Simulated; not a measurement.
# Pd3Sc, r2SCAN: a self-consistent calculation at fixed positions

Program: an electronic-structure code (development build), plane waves with its own PAW datasets. The cell matches entry 1523568 of the Crystallography Open Database, at 1.020 times its volume per atom.

## Input

Lengths are in Å, energies in eV and positions fractional. Keys for the starting density, mixing and convergence are left out.

```yaml
crystal:
  lattice:
    - [3.995476, 0.0, 0.0]
    - [0.0, 3.995476, 0.0]
    - [0.0, 0.0, 3.995476]
  atoms:
    - { symbol: Pd, position: [0.0, 0.5, 0.5] }
    - { symbol: Pd, position: [0.5, 0.0, 0.5] }
    - { symbol: Pd, position: [0.5, 0.5, 0.0] }
    - { symbol: Sc, position: [0.0, 0.0, 0.0] }
kpoints:
  mp_grid: { grid: [5, 5, 5], shift: [0.0, 0.0, 0.0] }
magnetization:
  spin_polarized: false
scf:
  occupations: { method: fermi_dirac }
  lower_state_search: "off"
hamiltonian:
  pseudopotentials: { kind: paw }
  xc: r2scan
basis:
  ecutwfc: 500
```

## Result

- Free energy: -23101.3812 eV per cell, -5775.3453 eV per atom (its zero depends on the PAW datasets)
- Energy extrapolated to zero smearing: -23101.3382 eV per cell
- Valence electrons: 65
- k-points at the start of the run: 10
- Spin: not polarised

Electrons near each atom are the smooth valence density's integral over a sphere (radii in Å: Pd 1.40, Sc 1.40). The spheres may overlap, only waves up to 11 Å⁻¹ are summed, and the values aren't ionic charges.

| Atom | Electrons |
|---|---|
| Pd 1 | 17.42 |
| Pd 2 | 17.42 |
| Pd 3 | 17.42 |
| Sc 4 | 9.61 |

Long-wave Fourier components of the smooth valence density, as its integral over the cell times exp(-iG·r), in electrons:

| h k l | d, Å | Re | Im |
|---|---|---|---|
| 0 0 1 | 3.995 | -6.28 | 0.00 |
| 0 1 0 | 3.995 | -6.28 | 0.00 |
| 1 0 0 | 3.995 | -6.28 | 0.00 |
| 0 1 1 | 2.825 | -5.16 | 0.00 |
| 0 1 -1 | 2.825 | -5.16 | 0.00 |
| 1 0 1 | 2.825 | -5.16 | 0.00 |
| 1 0 -1 | 2.825 | -5.16 | 0.00 |
| 1 1 0 | 2.825 | -5.16 | 0.00 |
| 1 -1 0 | 2.825 | -5.16 | 0.00 |
| 1 1 1 | 2.307 | 31.7 | 0.00 |
| 1 1 -1 | 2.307 | 31.7 | 0.00 |
| 1 -1 1 | 2.307 | 31.7 | 0.00 |
| 1 -1 -1 | 2.307 | 31.7 | 0.00 |
| 0 0 2 | 1.998 | 26.2 | 0.00 |

This state isn't known to be the ground state.
